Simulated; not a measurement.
# Mo, r2SCAN: a self-consistent calculation at fixed positions

Program: an electronic-structure code (development build), plane waves with its own PAW datasets. The system is an isolated atom, molecule or cluster in a periodic box.

## Input

Lengths are in Å, energies in eV and positions fractional. Keys for the starting density, mixing and convergence are left out.

```yaml
crystal:
  lattice:
    - [7.225369, 0.0, 0.0]
    - [0.0, 7.79857, 0.0]
    - [0.0, 0.0, 7.836393]
  atoms:
    - { symbol: Mo, position: [0.5, 0.5, 0.5], spin: 0.06 }
kpoints:
  mp_grid: { grid: [1, 1, 1], shift: [0.0, 0.0, 0.0] }
magnetization:
  spin_polarized: true
scf:
  occupations: { method: gaussian, width: 0.0969 }
  lower_state_search: "off"
hamiltonian:
  pseudopotentials: { kind: paw }
  xc: r2scan
basis:
  ecutwfc: 500
```

## Result

- Free energy: -4962.0554 eV per cell, -4962.0554 eV per atom (its zero depends on the PAW datasets)
- Valence electrons: 14
- Spin: collinear
- Total spin moment of the cell: about 6.0 μB

Electrons near each atom are the smooth valence density's integral over a sphere (radii in Å: Mo 1.40). The spheres may overlap, only waves up to 11 Å⁻¹ are summed, and the values aren't ionic charges. The spin moments are the program's own, from other spheres that don't overlap.

| Atom | Electrons | Spin moment, μB |
|---|---|---|
| Mo 1 | 12.24 | 5.93 |

Long-wave Fourier components of the smooth valence density, as its integral over the cell times exp(-iG·r), in electrons:

| h k l | d, Å | Re | Im |
|---|---|---|---|
| 0 0 1 | 7.836 | -12.6 | 0.00 |
| 0 1 0 | 7.799 | -12.6 | 0.00 |
| 1 0 0 | 7.225 | -12.4 | 0.00 |
| 0 1 1 | 5.528 | 11.5 | 0.00 |
| 0 1 -1 | 5.528 | 11.5 | 0.00 |
| 1 0 1 | 5.312 | 11.3 | 0.00 |
| 1 0 -1 | 5.312 | 11.3 | 0.00 |
| 1 1 0 | 5.300 | 11.3 | 0.00 |
| 1 -1 0 | 5.300 | 11.3 | 0.00 |
| 1 1 1 | 4.390 | -10.3 | 0.00 |
| 1 1 -1 | 4.390 | -10.3 | 0.00 |
| 1 -1 1 | 4.390 | -10.3 | 0.00 |
| 1 -1 -1 | 4.390 | -10.3 | 0.00 |
| 0 0 2 | 3.918 | 9.70 | 0.00 |

This state isn't known to be the ground state.
